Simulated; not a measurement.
# O2Ag6, r2SCAN: a self-consistent calculation at fixed positions

Program: an electronic-structure code (development build), plane waves with its own PAW datasets. The cell matches entry 7109278 of the Crystallography Open Database, at 0.999 times its volume per atom.

## Input

Lengths are in Å, energies in eV and positions fractional. Keys for the starting density, mixing and convergence are left out.

```yaml
crystal:
  lattice:
    - [5.31692723, 0.0, 0.0]
    - [-2.65846362, 4.60459096, 0.0]
    - [0.0, 0.0, 4.95000127]
  atoms:
    - { symbol: O, position: [0.3333, 0.6667, 0.5] }
    - { symbol: O, position: [0.6667, 0.3333, 0.5] }
    - { symbol: Ag, position: [0.3108, 0.0, 0.2228] }
    - { symbol: Ag, position: [0.0, 0.3108, 0.2228] }
    - { symbol: Ag, position: [0.6892, 0.6892, 0.2228] }
    - { symbol: Ag, position: [0.0, 0.6892, 0.7772] }
    - { symbol: Ag, position: [0.6892, 0.0, 0.7772] }
    - { symbol: Ag, position: [0.3108, 0.3108, 0.7772] }
kpoints:
  mp_grid: { grid: [4, 4, 4], shift: [0.0, 0.0, 0.0] }
magnetization:
  spin_polarized: false
scf:
  occupations: { method: tetrahedron }
  lower_state_search: "off"
hamiltonian:
  pseudopotentials: { kind: paw }
  xc: r2scan
basis:
  ecutwfc: 500
```

## Result

- Free energy: -46756.6422 eV per cell, -5844.5803 eV per atom (its zero depends on the PAW datasets)
- Valence electrons: 126
- k-points at the start of the run: 24
- Spin: not polarised

Electrons near each atom are the smooth valence density's integral over a sphere (radii in Å: O 0.95, Ag 1.40). The spheres may overlap, only waves up to 11 Å⁻¹ are summed, and the values aren't ionic charges.

| Atom | Electrons |
|---|---|
| O 1 | 5.60 |
| O 2 | 5.60 |
| Ag 3 | 18.08 |
| Ag 4 | 18.08 |
| Ag 5 | 18.08 |
| Ag 6 | 18.08 |
| Ag 7 | 18.08 |
| Ag 8 | 18.08 |

Long-wave Fourier components of the smooth valence density, as its integral over the cell times exp(-iG·r), in electrons:

| h k l | d, Å | Re | Im |
|---|---|---|---|
| 0 0 1 | 4.950 | 5.77 | 0.00 |
| 1 -1 0 | 4.605 | 2.76 | 0.00 |
| 0 1 0 | 4.605 | 2.76 | 0.00 |
| 1 0 0 | 4.605 | 2.76 | 0.00 |
| 1 -1 1 | 3.371 | 6.05 | 0.00 |
| 1 -1 -1 | 3.371 | 6.05 | 0.00 |
| 0 1 1 | 3.371 | 6.04 | 0.00 |
| 0 1 -1 | 3.371 | 6.04 | 0.00 |
| 1 0 1 | 3.371 | 6.04 | 0.00 |
| 1 0 -1 | 3.371 | 6.04 | 0.00 |
| 1 -2 0 | 2.659 | -25.5 | 0.00 |
| 2 -1 0 | 2.659 | -25.5 | 0.00 |
| 1 1 0 | 2.659 | -25.5 | 0.00 |
| 0 0 2 | 2.475 | -53.0 | 0.00 |

This state isn't known to be the ground state.
